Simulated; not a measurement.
# B4P2Fe10, PBE: a self-consistent calculation at fixed positions

Program: an electronic-structure code (development build), plane waves with its own PAW datasets. The cell is a slab in vacuum. It was generated, and needn't be a real material.

## Input

Lengths are in Å, energies in eV and positions fractional. Keys for the starting density, mixing and convergence are left out.

```yaml
crystal:
  lattice:
    - [6.513899, 0.0, 0.0]
    - [2.23438, 5.050624, 0.0]
    - [0.0, 0.0, 16.484419]
  atoms:
    - { symbol: B, position: [0.091312, 0.810179, 0.06638] }
    - { symbol: B, position: [0.428221, 0.166296, 0.276397] }
    - { symbol: B, position: [0.215932, 0.056565, 0.136331] }
    - { symbol: B, position: [0.348408, 0.459039, 0.213481] }
    - { symbol: P, position: [0.545819, 0.277137, 0.030238] }
    - { symbol: P, position: [0.736394, 0.635918, 0.167892] }
    - { symbol: Fe, position: [0.378342, 0.817187, 0.25108] }
    - { symbol: Fe, position: [0.161297, 0.42178, 0.099844] }
    - { symbol: Fe, position: [0.76864, 0.788841, 0.049154] }
    - { symbol: Fe, position: [0.86595, 0.263644, 0.092699] }
    - { symbol: Fe, position: [0.080156, 0.288702, 0.231747] }
    - { symbol: Fe, position: [0.00411, 0.834109, 0.185694] }
    - { symbol: Fe, position: [0.460145, 0.605206, 0.10761] }
    - { symbol: Fe, position: [0.517649, 0.094687, 0.147964] }
    - { symbol: Fe, position: [0.284235, 0.065362, 0.016246] }
    - { symbol: Fe, position: [0.684329, 0.306569, 0.260568] }
kpoints:
  mp_grid: { grid: [3, 4, 1], shift: [0.5, 0.5, 0.0] }
magnetization:
  spin_polarized: false
scf:
  occupations: { method: fermi_dirac }
  lower_state_search: "off"
hamiltonian:
  pseudopotentials: { kind: paw }
  xc: pbe
basis:
  ecutwfc: 420
```

## Result

- Free energy: -46930.3451 eV per cell, -2933.1466 eV per atom (its zero depends on the PAW datasets)
- Energy extrapolated to zero smearing: -46929.7784 eV per cell
- Valence electrons: 182
- k-points at the start of the run: 6
- Spin: not polarised

Electrons near each atom are the smooth valence density's integral over a sphere (radii in Å: B 1.15, P 1.39, Fe 1.40). The spheres may overlap, only waves up to 11 Å⁻¹ are summed, and the values aren't ionic charges.

| Atom | Electrons |
|---|---|
| B 1 | 2.79 |
| B 2 | 2.77 |
| B 3 | 3.21 |
| B 4 | 3.00 |
| P 5 | 4.97 |
| P 6 | 5.31 |
| Fe 7 | 15.75 |
| Fe 8 | 16.46 |
| Fe 9 | 15.77 |
| Fe 10 | 16.02 |
| Fe 11 | 15.90 |
| Fe 12 | 15.79 |
| Fe 13 | 16.44 |
| Fe 14 | 16.40 |
| Fe 15 | 15.67 |
| Fe 16 | 15.57 |

Long-wave Fourier components of the smooth valence density, as its integral over the cell times exp(-iG·r), in electrons:

| h k l | d, Å | Re | Im |
|---|---|---|---|
| 0 0 1 | 16.484 | 97.2 | -123 |
| 0 0 2 | 8.242 | -20.3 | -92.4 |
| 1 0 0 | 5.957 | -6.67 | -9.27 |
| 1 0 1 | 5.602 | -5.83 | -1.04 |
| 1 0 -1 | 5.602 | 4.62 | -8.81 |
| 0 0 3 | 5.495 | -21.8 | -16.2 |
| 0 1 0 | 5.051 | 6.76 | -15.7 |
| 1 1 0 | 4.970 | -5.52 | -13.6 |
| 0 1 1 | 4.829 | -6.55 | -3.90 |
| 0 1 -1 | 4.829 | 17.6 | -4.29 |
| 1 0 2 | 4.828 | -1.10 | -1.35 |
| 1 0 -2 | 4.828 | 2.86 | 5.77 |
| 1 1 1 | 4.758 | -23.6 | -9.24 |
| 1 1 -1 | 4.758 | -7.02 | 3.34 |

This state isn't known to be the ground state.
